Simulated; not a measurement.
# Sn8Pd2, a composed functional: a self-consistent calculation at fixed positions

Program: an electronic-structure code (development build), plane waves with its own PAW datasets. The cell is a known structure type with other elements put in, then strained and with its atoms displaced. It was generated, and needn't be a real material.

## Input

Lengths are in Å, energies in eV and positions fractional. Keys for the starting density, mixing and convergence are left out.

```yaml
crystal:
  lattice:
    - [-6.186939, -0.025614, 0.039338]
    - [-0.025629, -6.275741, -0.085805]
    - [-0.022542, 3.214946, 5.700677]
  atoms:
    - { symbol: Sn, position: [0.839332, 0.756067, 0.21291] }
    - { symbol: Sn, position: [0.153336, 0.477105, 0.240642] }
    - { symbol: Sn, position: [0.682563, 0.294039, 0.25142] }
    - { symbol: Sn, position: [0.389543, 0.949576, 0.219166] }
    - { symbol: Pd, position: [0.031117, 0.987593, 0.96806] }
    - { symbol: Pd, position: [0.483444, 0.515206, 0.035878] }
    - { symbol: Sn, position: [0.70338, 0.7158, 0.730396] }
    - { symbol: Sn, position: [0.322962, 0.06072, 0.776226] }
    - { symbol: Sn, position: [0.873354, 0.220697, 0.745405] }
    - { symbol: Sn, position: [0.176795, 0.519262, 0.733882] }
kpoints:
  mp_grid: { grid: [3, 4, 3], shift: [0.5, 0.0, 0.5] }
magnetization:
  spin_polarized: false
scf:
  occupations: { method: fermi_dirac, width: 0.0939 }
  lower_state_search: "off"
hamiltonian:
  pseudopotentials: { kind: paw }
  xc: { exchange: b88, correlation: lyp }
basis:
  ecutwfc: 420
```

## Result

- Free energy: -62296.5088 eV per cell, -6229.6509 eV per atom (its zero depends on the PAW datasets)
- Energy extrapolated to zero smearing: -62296.4546 eV per cell
- Valence electrons: 148
- k-points at the start of the run: 19
- Spin: not polarised

Electrons near each atom are the smooth valence density's integral over a sphere (radii in Å: Sn 1.40, Pd 1.40). The spheres may overlap, only waves up to 11 Å⁻¹ are summed, and the values aren't ionic charges.

| Atom | Electrons |
|---|---|
| Sn 1 | 12.43 |
| Sn 2 | 12.47 |
| Sn 3 | 12.38 |
| Sn 4 | 12.45 |
| Pd 5 | 17.71 |
| Pd 6 | 17.73 |
| Sn 7 | 12.32 |
| Sn 8 | 12.50 |
| Sn 9 | 12.38 |
| Sn 10 | 12.40 |

Long-wave Fourier components of the smooth valence density, as its integral over the cell times exp(-iG·r), in electrons:

| h k l | d, Å | Re | Im |
|---|---|---|---|
| 1 0 0 | 6.186 | 3.79 | -2.72 |
| 0 0 1 | 5.656 | 35.3 | -0.14 |
| 0 1 -1 | 5.551 | -0.27 | -4.72 |
| 0 1 0 | 5.424 | -4.22 | 2.08 |
| 1 0 1 | 4.201 | 3.30 | 5.06 |
| 1 0 -1 | 4.148 | -5.34 | -17.0 |
| 1 1 -1 | 4.134 | 9.95 | -1.51 |
| 1 -1 1 | 4.129 | 14.0 | 5.34 |
| 1 1 0 | 4.106 | 6.13 | -3.29 |
| 1 -1 0 | 4.051 | 12.4 | 0.20 |
| 0 1 -2 | 3.272 | -3.66 | -9.05 |
| 0 1 1 | 3.193 | 7.41 | 10.0 |
| 0 2 -1 | 3.137 | -1.30 | 1.55 |
| 2 0 0 | 3.093 | -5.06 | 3.28 |

This state isn't known to be the ground state.
